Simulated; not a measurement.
# Cs4Sn2As4, HSE06: a self-consistent calculation at fixed positions

Program: an electronic-structure code (development build), plane waves with its own PAW datasets. The cell is strained, with displaced atoms. It was generated, and needn't be a real material.

## Input

Lengths are in Å, energies in eV and positions fractional. Keys for the starting density, mixing and convergence are left out.

```yaml
crystal:
  lattice:
    - [-0.021456, -0.003545, 7.099062]
    - [7.345883, -4.074536, 3.528888]
    - [7.28177, 3.912348, -3.574117]
  atoms:
    - { symbol: Cs, position: [0.351106, 1.3e-05, 0.66505] }
    - { symbol: Cs, position: [0.674035, 0.023158, 0.308127] }
    - { symbol: Cs, position: [0.191046, 0.670966, 0.062389] }
    - { symbol: Cs, position: [0.841669, 0.313258, 0.978426] }
    - { symbol: Sn, position: [0.237045, 0.490657, 0.496119] }
    - { symbol: Sn, position: [0.735596, 0.517993, 0.511048] }
    - { symbol: As, position: [0.339988, 0.721011, 0.438509] }
    - { symbol: As, position: [0.682952, 0.204541, 0.619061] }
    - { symbol: As, position: [0.104624, 0.438049, 0.731912] }
    - { symbol: As, position: [0.787589, 0.569477, 0.216997] }
kpoints:
  mp_grid: { grid: [2, 2, 2], shift: [0, 0, 0] }
magnetization:
  spin_polarized: false
scf:
  occupations: { method: fermi_dirac }
hamiltonian:
  pseudopotentials: { kind: paw }
  xc: hse06
basis:
  ecutwfc: 420
```

## Result

The hybrid ran on the mesh above. Its free energy and density were then corrected to a 4×3×3 mesh, by adding the change that a PBE run showed between the two meshes.

- Free energy: -54191.2206 eV per cell, -5419.1221 eV per atom (its zero depends on the PAW datasets)
- Valence electrons: 124
- k-points at the start of the run: 8
- Spin: not polarised

Electrons near each atom are the smooth valence density's integral over a sphere (radii in Å: Cs 1.40, Sn 1.40, As 1.40). The spheres may overlap, only waves up to 11 Å⁻¹ are summed, and the values aren't ionic charges.

| Atom | Electrons |
|---|---|
| Cs 1 | 6.69 |
| Cs 2 | 6.68 |
| Cs 3 | 6.70 |
| Cs 4 | 6.70 |
| Sn 5 | 12.31 |
| Sn 6 | 12.60 |
| As 7 | 14.33 |
| As 8 | 13.97 |
| As 9 | 14.37 |
| As 10 | 13.94 |

Long-wave Fourier components of the smooth valence density, as its integral over the cell times exp(-iG·r), in electrons:

| h k l | d, Å | Re | Im |
|---|---|---|---|
| 0 1 1 | 7.312 | 38.8 | 1.19 |
| 0 1 0 | 7.072 | -40.9 | 0.25 |
| 0 0 1 | 6.943 | -39.1 | 2.79 |
| 1 0 -1 | 6.402 | 5.08 | 0.21 |
| 1 1 0 | 6.371 | 1.43 | -2.90 |
| 1 1 -1 | 5.307 | 0.68 | 0.22 |
| 1 0 0 | 5.302 | 0.09 | 5.62 |
| 1 -1 -1 | 4.332 | 19.4 | 3.58 |
| 1 2 0 | 4.316 | 25.5 | 13.3 |
| 1 0 -2 | 4.275 | -22.7 | -8.73 |
| 1 1 1 | 4.254 | -17.0 | -8.22 |
| 0 2 1 | 4.201 | -29.1 | 6.35 |
| 0 1 2 | 4.121 | -23.4 | 10.1 |
| 1 -1 -2 | 4.030 | 11.0 | -1.64 |

This state isn't known to be the ground state.
